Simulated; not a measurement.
# VF3Rb, r2SCAN: a self-consistent calculation at fixed positions

Program: an electronic-structure code (development build), plane waves with its own PAW datasets. The cell is a known structure type with other elements put in, then strained and with its atoms displaced. It was generated, and needn't be a real material.

## Input

Lengths are in Å, energies in eV and positions fractional. Keys for the starting density, mixing and convergence are left out.

```yaml
crystal:
  lattice:
    - [4.249095, 0.048135, -0.009821]
    - [0.048135, 4.468069, 0.010034]
    - [-0.009821, 0.010034, 4.248138]
  atoms:
    - { symbol: V, position: [0.497745, 0.502987, 0.494771] }
    - { symbol: F, position: [0.502748, 0.502975, 0.002916] }
    - { symbol: F, position: [0.996324, 0.487667, 0.510316] }
    - { symbol: F, position: [0.49197, 0.008014, 0.506368] }
    - { symbol: Rb, position: [0.004049, 0.997524, 0.997138] }
kpoints:
  mp_grid: { grid: [4, 4, 4], shift: [0.0, 0.0, 0.5] }
magnetization:
  spin_polarized: false
scf:
  occupations: { method: fermi_dirac, width: 0.1071 }
  lower_state_search: "off"
hamiltonian:
  pseudopotentials: { kind: paw }
  xc: r2scan
basis:
  ecutwfc: 500
```

## Result

- Free energy: -8628.3492 eV per cell, -1725.6698 eV per atom (its zero depends on the PAW datasets)
- Energy extrapolated to zero smearing: -8628.2039 eV per cell
- Valence electrons: 43
- k-points at the start of the run: 32
- Spin: not polarised

Electrons near each atom are the smooth valence density's integral over a sphere (radii in Å: V 1.40, F 0.96, Rb 1.40). The spheres may overlap, only waves up to 11 Å⁻¹ are summed, and the values aren't ionic charges.

| Atom | Electrons |
|---|---|
| V 1 | 11.93 |
| F 2 | 6.73 |
| F 3 | 6.73 |
| F 4 | 6.71 |
| Rb 5 | 7.46 |

Long-wave Fourier components of the smooth valence density, as its integral over the cell times exp(-iG·r), in electrons:

| h k l | d, Å | Re | Im |
|---|---|---|---|
| 0 1 0 | 4.467 | -10.5 | -0.41 |
| 1 0 0 | 4.248 | -10.5 | -0.36 |
| 0 0 1 | 4.248 | -10.5 | 0.32 |
| 1 1 0 | 3.113 | 7.28 | -0.85 |
| 0 1 1 | 3.086 | 7.21 | 1.06 |
| 0 1 -1 | 3.071 | 7.08 | 0.40 |
| 1 -1 0 | 3.045 | 7.10 | -0.15 |
| 1 0 -1 | 3.011 | 7.01 | -0.33 |
| 1 0 1 | 2.997 | 6.97 | 0.85 |
| 1 1 -1 | 2.511 | 10.6 | 1.12 |
| 1 1 1 | 2.511 | 10.6 | -0.47 |
| 1 -1 -1 | 2.483 | 10.5 | 0.66 |
| 1 -1 1 | 2.467 | 10.4 | -0.92 |
| 0 2 0 | 2.234 | 22.3 | -0.10 |

This state isn't known to be the ground state.
